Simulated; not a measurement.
# RbC3Cl, revPBE: a self-consistent calculation at fixed positions

Program: an electronic-structure code (development build), plane waves with its own PAW datasets. The cell is a known structure type with other elements put in, at an estimated volume. It was generated, and needn't be a real material.

## Input

Lengths are in Å, energies in eV and positions fractional. Keys for the starting density, mixing and convergence are left out.

```yaml
crystal:
  lattice:
    - [3.040537, 1.755456, 2.719444]
    - [-3.040537, 1.755456, 2.719444]
    - [0.0, -3.510912, 2.719444]
  atoms:
    - { symbol: Rb, position: [0.0, 0.0, 0.0] }
    - { symbol: C, position: [0.5277, 0.1389, 0.5277] }
    - { symbol: C, position: [0.5277, 0.5277, 0.1389] }
    - { symbol: C, position: [0.1389, 0.5277, 0.5277] }
    - { symbol: Cl, position: [0.4668, 0.4668, 0.4668] }
kpoints:
  mp_grid: { grid: [4, 4, 4], shift: [0.5, 0.5, 0.5] }
magnetization:
  spin_polarized: false
scf:
  occupations: { method: gaussian, width: 0.1167 }
  lower_state_search: "off"
hamiltonian:
  pseudopotentials: { kind: paw }
  xc: revpbe
basis:
  ecutwfc: 420
```

## Result

- Free energy: -5092.9797 eV per cell, -1018.5959 eV per atom (its zero depends on the PAW datasets)
- Energy extrapolated to zero smearing: -5092.9624 eV per cell
- Valence electrons: 28
- k-points at the start of the run: 10
- Spin: not polarised

Electrons near each atom are the smooth valence density's integral over a sphere (radii in Å: Rb 1.40, C 1.06, Cl 1.28). The spheres may overlap, only waves up to 11 Å⁻¹ are summed, and the values aren't ionic charges.

| Atom | Electrons |
|---|---|
| Rb 1 | 7.51 |
| C 2 | 4.05 |
| C 3 | 4.05 |
| C 4 | 4.05 |
| Cl 5 | 8.43 |

Long-wave Fourier components of the smooth valence density, as its integral over the cell times exp(-iG·r), in electrons:

| h k l | d, Å | Re | Im |
|---|---|---|---|
| 0 0 1 | 4.425 | -2.80 | -2.24 |
| 0 1 0 | 4.425 | -2.80 | -2.24 |
| 1 0 0 | 4.425 | -2.80 | -2.24 |
| 0 1 1 | 3.225 | 7.67 | 4.91 |
| 1 0 1 | 3.225 | 7.67 | 4.91 |
| 1 1 0 | 3.225 | 7.67 | 4.91 |
| 0 1 -1 | 3.041 | 6.22 | 0.00 |
| 1 -1 0 | 3.041 | 6.22 | 0.00 |
| 1 0 -1 | 3.041 | 6.22 | 0.00 |
| 1 1 1 | 2.719 | 3.54 | -7.57 |
| 1 -1 1 | 2.506 | 4.79 | -2.36 |
| 1 1 -1 | 2.506 | 4.79 | -2.36 |
| 1 -1 -1 | 2.506 | 4.79 | 2.36 |
| 0 0 2 | 2.212 | 6.74 | -1.68 |

This state isn't known to be the ground state.
